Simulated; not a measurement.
# Mn2Cr4S8, a composed functional: a self-consistent calculation at fixed positions

Program: an electronic-structure code (development build), plane waves with its own PAW datasets. The cell is strained, with displaced atoms. It was generated, and needn't be a real material.

## Input

Lengths are in Å, energies in eV and positions fractional. Keys for the starting density, mixing and convergence are left out.

```yaml
crystal:
  lattice:
    - [-0.025292, 5.039772, 5.090025]
    - [5.033155, 0.009101, 5.055632]
    - [5.067238, 5.039462, -0.024982]
  atoms:
    - { symbol: Mn, position: [0.99233, 0.00253, 0.999472] }
    - { symbol: Mn, position: [0.261053, 0.244485, 0.256195] }
    - { symbol: Cr, position: [0.624515, 0.621258, 0.624751] }
    - { symbol: Cr, position: [0.110815, 0.651975, 0.6191] }
    - { symbol: Cr, position: [0.625813, 0.623177, 0.124277] }
    - { symbol: Cr, position: [0.627884, 0.115447, 0.638273] }
    - { symbol: S, position: [0.383237, 0.380257, 0.390661] }
    - { symbol: S, position: [0.385998, 0.862679, 0.883852] }
    - { symbol: S, position: [0.384378, 0.394281, 0.831089] }
    - { symbol: S, position: [0.852387, 0.401393, 0.888155] }
    - { symbol: S, position: [0.848991, 0.381054, 0.375355] }
    - { symbol: S, position: [0.855948, 0.8665, 0.864102] }
    - { symbol: S, position: [0.402825, 0.830245, 0.383516] }
    - { symbol: S, position: [0.860125, 0.844745, 0.420949] }
kpoints:
  mp_grid: { grid: [3, 3, 3], shift: [0.5, 0.0, 0.5] }
magnetization:
  spin_polarized: false
scf:
  occupations: { method: gaussian, width: 0.0343 }
  lower_state_search: "off"
hamiltonian:
  pseudopotentials: { kind: paw }
  xc: { exchange: r2scan, correlation: pbe }
basis:
  ecutwfc: 500
```

## Result

- Free energy: -28584.4698 eV per cell, -2041.7478 eV per atom (its zero depends on the PAW datasets)
- Energy extrapolated to zero smearing: -28584.4631 eV per cell
- Valence electrons: 134
- k-points at the start of the run: 14
- Spin: not polarised

Electrons near each atom are the smooth valence density's integral over a sphere (radii in Å: Mn 1.40, Cr 1.40, S 1.32). The spheres may overlap, only waves up to 11 Å⁻¹ are summed, and the values aren't ionic charges.

| Atom | Electrons |
|---|---|
| Mn 1 | 14.32 |
| Mn 2 | 14.24 |
| Cr 3 | 13.36 |
| Cr 4 | 13.35 |
| Cr 5 | 13.44 |
| Cr 6 | 13.31 |
| S 7 | 5.44 |
| S 8 | 5.42 |
| S 9 | 5.43 |
| S 10 | 5.45 |
| S 11 | 5.41 |
| S 12 | 5.54 |
| S 13 | 5.50 |
| S 14 | 5.49 |

Long-wave Fourier components of the smooth valence density, as the integral over the cell of the density times exp(-iG·r), in electrons:

| h k l | d, Å | Re | Im |
|---|---|---|---|
| 1 0 0 | 5.867 | -7.16 | 8.67 |
| 0 0 1 | 5.866 | -6.34 | 6.75 |
| 1 1 1 | 5.828 | -6.83 | -5.76 |
| 0 1 0 | 5.814 | -5.26 | 8.56 |
| 1 1 0 | 5.085 | 0.99 | 0.55 |
| 0 1 1 | 5.063 | -0.88 | 0.26 |
| 1 0 1 | 5.035 | -1.72 | 2.02 |
| 1 0 -1 | 3.609 | 23.0 | 0.42 |
| 2 1 1 | 3.581 | 22.9 | -2.92 |
| 0 1 -1 | 3.575 | 23.2 | -3.44 |
| 1 1 2 | 3.573 | 23.0 | -3.61 |
| 1 2 1 | 3.567 | 22.8 | -2.45 |
| 1 -1 0 | 3.567 | 23.5 | -2.36 |
| 2 1 0 | 3.073 | 24.0 | 23.8 |

This state isn't known to be the ground state. Spin polarisation was switched off, and a magnetic state may lie much lower.
